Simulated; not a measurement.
# GaO6, PBE: a self-consistent calculation at fixed positions

Program: an electronic-structure code (development build), plane waves with its own PAW datasets. The system is an isolated atom, molecule or cluster in a periodic box.

## Input

Lengths are in Å, energies in eV and positions fractional. Keys for the starting density, mixing and convergence are left out.

```yaml
crystal:
  lattice:
    - [10.834961, 0.0, 0.0]
    - [0.0, 10.834961, 0.0]
    - [0.0, 0.0, 10.834961]
  atoms:
    - { symbol: Ga, position: [0.5, 0.5, 0.5] }
    - { symbol: O, position: [0.654220984, 0.5, 0.5] }
    - { symbol: O, position: [0.5, 0.654220984, 0.5] }
    - { symbol: O, position: [0.345779016, 0.5, 0.5] }
    - { symbol: O, position: [0.5, 0.345779016, 0.5] }
    - { symbol: O, position: [0.5, 0.5, 0.654220984] }
    - { symbol: O, position: [0.5, 0.5, 0.345779016] }
kpoints:
  mp_grid: { grid: [1, 1, 1], shift: [0.0, 0.0, 0.0] }
magnetization:
  spin_polarized: false
scf:
  occupations: { method: fermi_dirac }
  lower_state_search: "off"
hamiltonian:
  pseudopotentials: { kind: paw }
  xc: pbe
total_charge: 1
basis:
  ecutwfc: 420
```

## Result

- Free energy: -7148.9074 eV per cell, -1021.2725 eV per atom (its zero depends on the PAW datasets)
- Energy extrapolated to zero smearing: -7148.8054 eV per cell
- Valence electrons: 48
- k-points at the start of the run: 1
- Spin: not polarised

Electrons near each atom are the smooth valence density's integral over a sphere (radii in Å: Ga 1.40, O 0.95). The spheres may overlap, only waves up to 11 Å⁻¹ are summed, and the values aren't ionic charges.

| Atom | Electrons |
|---|---|
| Ga 1 | 17.02 |
| O 2 | 5.29 |
| O 3 | 5.29 |
| O 4 | 5.29 |
| O 5 | 5.29 |
| O 6 | 5.29 |
| O 7 | 5.29 |

Long-wave Fourier components of the smooth valence density, as its integral over the cell times exp(-iG·r), in electrons:

| h k l | d, Å | Re | Im |
|---|---|---|---|
| 0 0 1 | 10.835 | -41.7 | 0.00 |
| 0 1 0 | 10.835 | -41.7 | 0.00 |
| 1 0 0 | 10.835 | -41.7 | 0.00 |
| 0 1 1 | 7.662 | 35.7 | 0.00 |
| 0 1 -1 | 7.662 | 35.7 | 0.00 |
| 1 0 1 | 7.662 | 35.7 | 0.00 |
| 1 0 -1 | 7.662 | 35.7 | 0.00 |
| 1 1 0 | 7.662 | 35.7 | 0.00 |
| 1 -1 0 | 7.662 | 35.7 | 0.00 |
| 1 1 1 | 6.256 | -30.0 | 0.00 |
| 1 1 -1 | 6.256 | -30.0 | 0.00 |
| 1 -1 1 | 6.256 | -30.0 | 0.00 |
| 1 -1 -1 | 6.256 | -30.0 | 0.00 |
| 0 0 2 | 5.418 | 28.5 | 0.00 |

This state isn't known to be the ground state.
